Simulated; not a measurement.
# Cl6Sb2, PBE: a self-consistent calculation at fixed positions

Program: an electronic-structure code (development build), plane waves with its own PAW datasets. The cell is a known structure type with other elements put in, at an estimated volume. It was generated, and needn't be a real material.

## Input

Lengths are in Å, energies in eV and positions fractional. Keys for the starting density, mixing and convergence are left out.

```yaml
crystal:
  lattice:
    - [7.553721, 0.0, 0.0]
    - [-3.776861, 6.541715, 0.0]
    - [0.0, 0.0, 4.279032]
  atoms:
    - { symbol: Cl, position: [0.38506, 0.29878, 0.25] }
    - { symbol: Cl, position: [0.08628, 0.38506, 0.75] }
    - { symbol: Cl, position: [0.70122, 0.08628, 0.25] }
    - { symbol: Cl, position: [0.61494, 0.70122, 0.75] }
    - { symbol: Cl, position: [0.91372, 0.61494, 0.25] }
    - { symbol: Cl, position: [0.29878, 0.91372, 0.75] }
    - { symbol: Sb, position: [0.3333, 0.6667, 0.25] }
    - { symbol: Sb, position: [0.6666, 0.3333, 0.75] }
kpoints:
  mp_grid: { grid: [3, 3, 4], shift: [0.0, 0.0, 0.5] }
magnetization:
  spin_polarized: false
scf:
  occupations: { method: gaussian, width: 0.2166 }
  lower_state_search: "off"
hamiltonian:
  pseudopotentials: { kind: paw }
  xc: pbe
basis:
  ecutwfc: 420
```

## Result

- Free energy: -19451.5015 eV per cell, -2431.4377 eV per atom (its zero depends on the PAW datasets)
- Energy extrapolated to zero smearing: -19451.5015 eV per cell
- Valence electrons: 72
- k-points at the start of the run: 10
- Spin: not polarised

Electrons near each atom are the smooth valence density's integral over a sphere (radii in Å: Cl 1.28, Sb 1.40). The spheres may overlap, only waves up to 11 Å⁻¹ are summed, and the values aren't ionic charges.

| Atom | Electrons |
|---|---|
| Cl 1 | 6.13 |
| Cl 2 | 6.13 |
| Cl 3 | 6.13 |
| Cl 4 | 6.13 |
| Cl 5 | 6.13 |
| Cl 6 | 6.13 |
| Sb 7 | 12.54 |
| Sb 8 | 12.54 |

Long-wave Fourier components of the smooth valence density, as the integral over the cell of the density times exp(-iG·r), in electrons:

| h k l | d, Å | Re | Im |
|---|---|---|---|
| 0 1 0 | 6.542 | -15.1 | 0.00 |
| 1 -1 0 | 6.542 | -15.1 | 0.00 |
| 1 0 0 | 6.542 | -15.1 | 0.00 |
| 1 -2 0 | 3.777 | 9.96 | 0.01 |
| 1 1 0 | 3.777 | 9.96 | 0.01 |
| 2 -1 0 | 3.777 | 9.96 | 0.01 |
| 0 1 1 | 3.581 | 10.0 | 0.00 |
| 0 1 -1 | 3.581 | -10.0 | 0.00 |
| 1 -1 1 | 3.581 | 10.0 | 0.01 |
| 1 -1 -1 | 3.581 | -10.0 | -0.01 |
| 1 0 1 | 3.581 | -10.0 | -0.01 |
| 1 0 -1 | 3.581 | 10.0 | 0.01 |
| 0 2 0 | 3.271 | -10.9 | 0.00 |
| 2 -2 0 | 3.271 | -10.9 | -0.01 |

This state isn't known to be the ground state.
